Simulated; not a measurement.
# Tb2Bi2, r2SCAN: a self-consistent calculation at fixed positions

Program: an electronic-structure code (development build), plane waves with its own PAW datasets. The cell is strained, with displaced atoms. It was generated, and needn't be a real material.

## Input

Lengths are in Å, energies in eV and positions fractional. Keys for the starting density, mixing and convergence are left out.

```yaml
crystal:
  lattice:
    - [-3.025344, 6.214169, 3.198307]
    - [3.061207, 0.061432, 3.111306]
    - [3.108271, 3.141365, 0.014368]
  atoms:
    - { symbol: Tb, position: [0.985327, 0.90794, 0.091982] }
    - { symbol: Tb, position: [0.505993, 0.49572, 0.02852] }
    - { symbol: Bi, position: [0.270238, 0.820131, 0.549927] }
    - { symbol: Bi, position: [0.777812, 0.235126, 0.464809] }
kpoints:
  mp_grid: { grid: [3, 5, 5], shift: [0.5, 0.0, 0.0] }
magnetization:
  spin_polarized: false
scf:
  occupations: { method: cold, width: 0.1901 }
hamiltonian:
  pseudopotentials: { kind: paw }
  xc: r2scan
basis:
  ecutwfc: 500
```

## Result

- Free energy: -44727.5586 eV per cell, -11181.8897 eV per atom (its zero depends on the PAW datasets)
- Energy extrapolated to zero smearing: -44727.5647 eV per cell
- Valence electrons: 68
- k-points at the start of the run: 38
- Spin: not polarised

Electrons near each atom are the smooth valence density's integral over a sphere (radii in Å: Tb 1.40, Bi 1.40). The spheres may overlap, only waves up to 11 Å⁻¹ are summed, and the values aren't ionic charges.

| Atom | Electrons |
|---|---|
| Tb 1 | 16.89 |
| Tb 2 | 16.81 |
| Bi 3 | 13.16 |
| Bi 4 | 13.23 |

Long-wave Fourier components of the smooth valence density, as its integral over the cell times exp(-iG·r), in electrons:

| h k l | d, Å | Re | Im |
|---|---|---|---|
| 1 0 0 | 7.182 | 0.57 | 2.11 |
| 1 0 1 | 3.753 | 3.46 | -4.35 |
| 0 1 1 | 3.736 | -9.64 | 4.22 |
| 0 1 0 | 3.726 | 2.91 | 6.07 |
| 1 1 1 | 3.619 | 10.4 | 4.81 |
| 0 0 1 | 3.598 | 5.49 | -8.65 |
| 2 0 0 | 3.591 | 7.75 | 7.06 |
| 1 -1 0 | 3.525 | 6.42 | -7.28 |
| 1 1 0 | 3.125 | 36.5 | 2.11 |
| 2 0 1 | 3.108 | 37.6 | -13.0 |
| 1 -1 -1 | 3.075 | 37.2 | 3.35 |
| 2 1 1 | 2.889 | 6.28 | 1.06 |
| 1 0 -1 | 2.860 | -6.59 | 5.78 |
| 2 -1 0 | 2.798 | -5.29 | -2.53 |

This state isn't known to be the ground state.
